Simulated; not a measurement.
# Zn12Yb4, PBE: a self-consistent calculation at fixed positions

Program: an electronic-structure code (development build), plane waves with its own PAW datasets. The cell is a known structure type with other elements put in, then strained and with its atoms displaced. It was generated, and needn't be a real material.

## Input

Lengths are in Å, energies in eV and positions fractional. Keys for the starting density, mixing and convergence are left out.

```yaml
crystal:
  lattice:
    - [6.410086, -0.085146, 0.009788]
    - [-0.055892, 4.215006, 0.027133]
    - [0.014697, 0.062065, 9.686891]
  atoms:
    - { symbol: Zn, position: [0.186732, 0.227883, 0.027706] }
    - { symbol: Zn, position: [0.28879, 0.736925, 0.558289] }
    - { symbol: Zn, position: [0.758542, 0.266197, 0.463115] }
    - { symbol: Zn, position: [0.797995, 0.777948, 0.977599] }
    - { symbol: Zn, position: [0.923408, 0.298326, 0.85544] }
    - { symbol: Zn, position: [0.539026, 0.798061, 0.363907] }
    - { symbol: Zn, position: [0.479025, 0.22858, 0.62427] }
    - { symbol: Zn, position: [0.023602, 0.70201, 0.144407] }
    - { symbol: Yb, position: [0.294438, 0.239875, 0.348257] }
    - { symbol: Yb, position: [0.230395, 0.81422, 0.824741] }
    - { symbol: Yb, position: [0.804774, 0.195728, 0.154458] }
    - { symbol: Yb, position: [0.734797, 0.713151, 0.658842] }
    - { symbol: Zn, position: [0.547023, 0.262243, 0.864986] }
    - { symbol: Zn, position: [0.960127, 0.730825, 0.379025] }
    - { symbol: Zn, position: [0.048458, 0.260829, 0.593896] }
    - { symbol: Zn, position: [0.477248, 0.768009, 0.084508] }
kpoints:
  mp_grid: { grid: [3, 4, 2], shift: [0.5, 0.5, 0.0] }
magnetization:
  spin_polarized: false
scf:
  occupations: { method: fermi_dirac }
  lower_state_search: "off"
hamiltonian:
  pseudopotentials: { kind: paw }
  xc: pbe
basis:
  ecutwfc: 420
```

## Result

- Free energy: -95008.0293 eV per cell, -5938.0018 eV per atom (its zero depends on the PAW datasets)
- Energy extrapolated to zero smearing: -95007.7535 eV per cell
- Valence electrons: 240
- k-points at the start of the run: 12
- Spin: not polarised

Electrons near each atom are the smooth valence density's integral over a sphere (radii in Å: Zn 1.40, Yb 1.40). The spheres may overlap, only waves up to 11 Å⁻¹ are summed, and the values aren't ionic charges.

| Atom | Electrons |
|---|---|
| Zn 1 | 11.55 |
| Zn 2 | 11.67 |
| Zn 3 | 11.74 |
| Zn 4 | 11.85 |
| Zn 5 | 11.66 |
| Zn 6 | 11.56 |
| Zn 7 | 11.74 |
| Zn 8 | 11.84 |
| Yb 9 | 22.20 |
| Yb 10 | 22.22 |
| Yb 11 | 22.39 |
| Yb 12 | 22.26 |
| Zn 13 | 11.47 |
| Zn 14 | 11.51 |
| Zn 15 | 11.57 |
| Zn 16 | 11.34 |

Long-wave Fourier components of the smooth valence density, as its integral over the cell times exp(-iG·r), in electrons:

| h k l | d, Å | Re | Im |
|---|---|---|---|
| 0 0 1 | 9.686 | -3.52 | 3.90 |
| 1 0 0 | 6.408 | 6.21 | 6.06 |
| 1 0 1 | 5.353 | 15.6 | -1.46 |
| 1 0 -1 | 5.337 | 11.2 | 10.7 |
| 0 0 2 | 4.843 | 3.90 | -2.97 |
| 0 1 0 | 4.214 | 9.04 | -1.40 |
| 0 1 1 | 3.882 | -8.45 | -2.43 |
| 1 0 2 | 3.870 | 32.3 | -4.74 |
| 1 0 -2 | 3.858 | -30.2 | 8.57 |
| 0 1 -1 | 3.846 | 25.8 | 8.00 |
| 1 -1 0 | 3.564 | -6.68 | -4.49 |
| 1 1 0 | 3.479 | -7.28 | -9.87 |
| 1 -1 -1 | 3.355 | -26.4 | 10.1 |
| 1 -1 1 | 3.335 | 4.24 | 2.27 |

This state isn't known to be the ground state.
